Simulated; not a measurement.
# Ba2Gd2Cu2Se6, PBE: a self-consistent calculation at fixed positions

Program: an electronic-structure code (development build), plane waves with its own PAW datasets. The cell matches entry 4320316 of the Crystallography Open Database, at 0.987 times its volume per atom.

## Input

Lengths are in Å, energies in eV and positions fractional. Keys for the starting density, mixing and convergence are left out.

```yaml
crystal:
  lattice:
    - [4.165856, 0.0, 0.0]
    - [2.082928, -6.916791, 0.0]
    - [0.0, 0.0, -10.623188]
  atoms:
    - { symbol: Ba, position: [0.74636, 0.50728, 0.75] }
    - { symbol: Ba, position: [0.25364, 0.49272, 0.25] }
    - { symbol: Gd, position: [0.0, 0.0, 0.0] }
    - { symbol: Gd, position: [0.0, 0.0, 0.5] }
    - { symbol: Cu, position: [0.46756, 0.06488, 0.75] }
    - { symbol: Cu, position: [0.53244, 0.93512, 0.25] }
    - { symbol: Se, position: [0.36362, 0.27276, 0.93771] }
    - { symbol: Se, position: [0.63638, 0.72724, 0.43771] }
    - { symbol: Se, position: [0.63638, 0.72724, 0.06229] }
    - { symbol: Se, position: [0.36362, 0.27276, 0.56229] }
    - { symbol: Se, position: [0.06933, 0.86134, 0.75] }
    - { symbol: Se, position: [0.93067, 0.13866, 0.25] }
kpoints:
  mp_grid: { grid: [5, 3, 2], shift: [0.5, 0.0, 0.0] }
magnetization:
  spin_polarized: false
scf:
  occupations: { method: fermi_dirac }
  lower_state_search: "off"
hamiltonian:
  pseudopotentials: { kind: paw }
  xc: pbe
basis:
  ecutwfc: 420
```

## Result

- Free energy: -76632.9429 eV per cell, -6386.0786 eV per atom (its zero depends on the PAW datasets)
- Energy extrapolated to zero smearing: -76632.0783 eV per cell
- Valence electrons: 190
- k-points at the start of the run: 16
- Spin: not polarised

Electrons near each atom are the smooth valence density's integral over a sphere (radii in Å: Ba 1.40, Gd 1.40, Cu 1.40, Se 1.40). The spheres may overlap, only waves up to 11 Å⁻¹ are summed, and the values aren't ionic charges.

| Atom | Electrons |
|---|---|
| Ba 1 | 7.36 |
| Ba 2 | 7.36 |
| Gd 3 | 15.82 |
| Gd 4 | 15.82 |
| Cu 5 | 18.57 |
| Cu 6 | 18.57 |
| Se 7 | 15.10 |
| Se 8 | 15.10 |
| Se 9 | 15.10 |
| Se 10 | 15.10 |
| Se 11 | 15.18 |
| Se 12 | 15.18 |

Long-wave Fourier components of the smooth valence density, as its integral over the cell times exp(-iG·r), in electrons:

| h k l | d, Å | Re | Im |
|---|---|---|---|
| 0 1 0 | 6.917 | 59.5 | 0.00 |
| 0 1 1 | 5.796 | 13.0 | 0.00 |
| 0 1 -1 | 5.796 | -13.0 | 0.00 |
| 0 0 2 | 5.312 | -6.79 | 0.00 |
| 0 1 2 | 4.213 | -14.7 | 0.00 |
| 0 1 -2 | 4.213 | -14.7 | 0.00 |
| 1 0 0 | 3.989 | -16.5 | 0.00 |
| 1 1 0 | 3.989 | -16.5 | 0.00 |
| 1 0 1 | 3.734 | 21.6 | 0.00 |
| 1 0 -1 | 3.734 | -21.6 | 0.00 |
| 1 1 1 | 3.734 | -21.6 | 0.00 |
| 1 1 -1 | 3.734 | 21.6 | 0.00 |
| 0 2 0 | 3.458 | 3.39 | 0.00 |
| 0 2 1 | 3.288 | -5.07 | 0.00 |

This state isn't known to be the ground state.
